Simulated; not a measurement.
# Ca3Al7Ag2, a composed functional: a self-consistent calculation at fixed positions

Program: an electronic-structure code (development build), plane waves with its own PAW datasets. The cell is strained, with displaced atoms. It was generated, and needn't be a real material.

## Input

Lengths are in Å, energies in eV and positions fractional. Keys for the starting density, mixing and convergence are left out.

```yaml
crystal:
  lattice:
    - [2.733998, 4.922014, 0.120651]
    - [-2.911907, 5.02473, 0.097191]
    - [0.096617, -3.115536, 8.974085]
  atoms:
    - { symbol: Ca, position: [0.151274, 0.122592, 0.413158] }
    - { symbol: Ca, position: [0.846829, 0.868401, 0.579948] }
    - { symbol: Al, position: [0.601697, 0.582224, 0.253533] }
    - { symbol: Al, position: [0.097383, 0.591511, 0.249808] }
    - { symbol: Al, position: [0.586662, 0.105436, 0.249912] }
    - { symbol: Al, position: [0.889263, 0.41506, 0.732653] }
    - { symbol: Al, position: [0.434658, 0.383428, 0.738802] }
    - { symbol: Al, position: [0.426495, 0.874609, 0.739853] }
    - { symbol: Al, position: [0.493497, 0.531058, 0.506846] }
    - { symbol: Ca, position: [0.984078, 0.015114, 0.9976] }
    - { symbol: Ag, position: [0.342193, 0.314743, 0.011301] }
    - { symbol: Ag, position: [0.667718, 0.656568, 0.982395] }
kpoints:
  mp_grid: { grid: [4, 4, 2], shift: [0.5, 0.0, 0.0] }
magnetization:
  spin_polarized: false
scf:
  occupations: { method: fermi_dirac }
  lower_state_search: "off"
hamiltonian:
  pseudopotentials: { kind: paw }
  xc: { exchange: pbe, correlation: pbe }
basis:
  ecutwfc: 420
```

## Result

- Free energy: -24397.2116 eV per cell, -2033.1010 eV per atom (its zero depends on the PAW datasets)
- Energy extrapolated to zero smearing: -24397.1412 eV per cell
- Valence electrons: 89
- k-points at the start of the run: 16
- Spin: not polarised

Electrons near each atom are the smooth valence density's integral over a sphere (radii in Å: Ca 1.40, Al 1.40, Ag 1.40). The spheres may overlap, only waves up to 11 Å⁻¹ are summed, and the values aren't ionic charges.

| Atom | Electrons |
|---|---|
| Ca 1 | 8.51 |
| Ca 2 | 8.52 |
| Al 3 | 2.02 |
| Al 4 | 2.04 |
| Al 5 | 2.05 |
| Al 6 | 2.11 |
| Al 7 | 2.04 |
| Al 8 | 2.13 |
| Al 9 | 2.18 |
| Ca 10 | 8.37 |
| Ag 11 | 18.11 |
| Ag 12 | 18.12 |

Long-wave Fourier components of the smooth valence density, as its integral over the cell times exp(-iG·r), in electrons:

| h k l | d, Å | Re | Im |
|---|---|---|---|
| 0 0 1 | 9.040 | 26.0 | 0.59 |
| 0 1 0 | 4.915 | -1.64 | -1.55 |
| 1 1 -1 | 4.848 | -5.77 | -0.44 |
| 1 0 0 | 4.781 | -5.09 | 1.85 |
| 1 1 0 | 4.732 | -10.5 | -1.32 |
| 0 1 -1 | 4.658 | -8.41 | -1.94 |
| 0 0 2 | 4.520 | 38.2 | 0.95 |
| 1 0 -1 | 4.510 | -7.36 | 1.77 |
| 0 1 1 | 4.043 | -20.6 | -3.30 |
| 1 0 1 | 3.991 | -21.3 | 0.33 |
| 1 1 -2 | 3.925 | -23.4 | -0.57 |
| 1 1 1 | 3.747 | -8.99 | -0.62 |
| 0 1 -2 | 3.645 | -5.09 | -1.22 |
| 1 0 -2 | 3.556 | -8.26 | 0.84 |

This state isn't known to be the ground state.
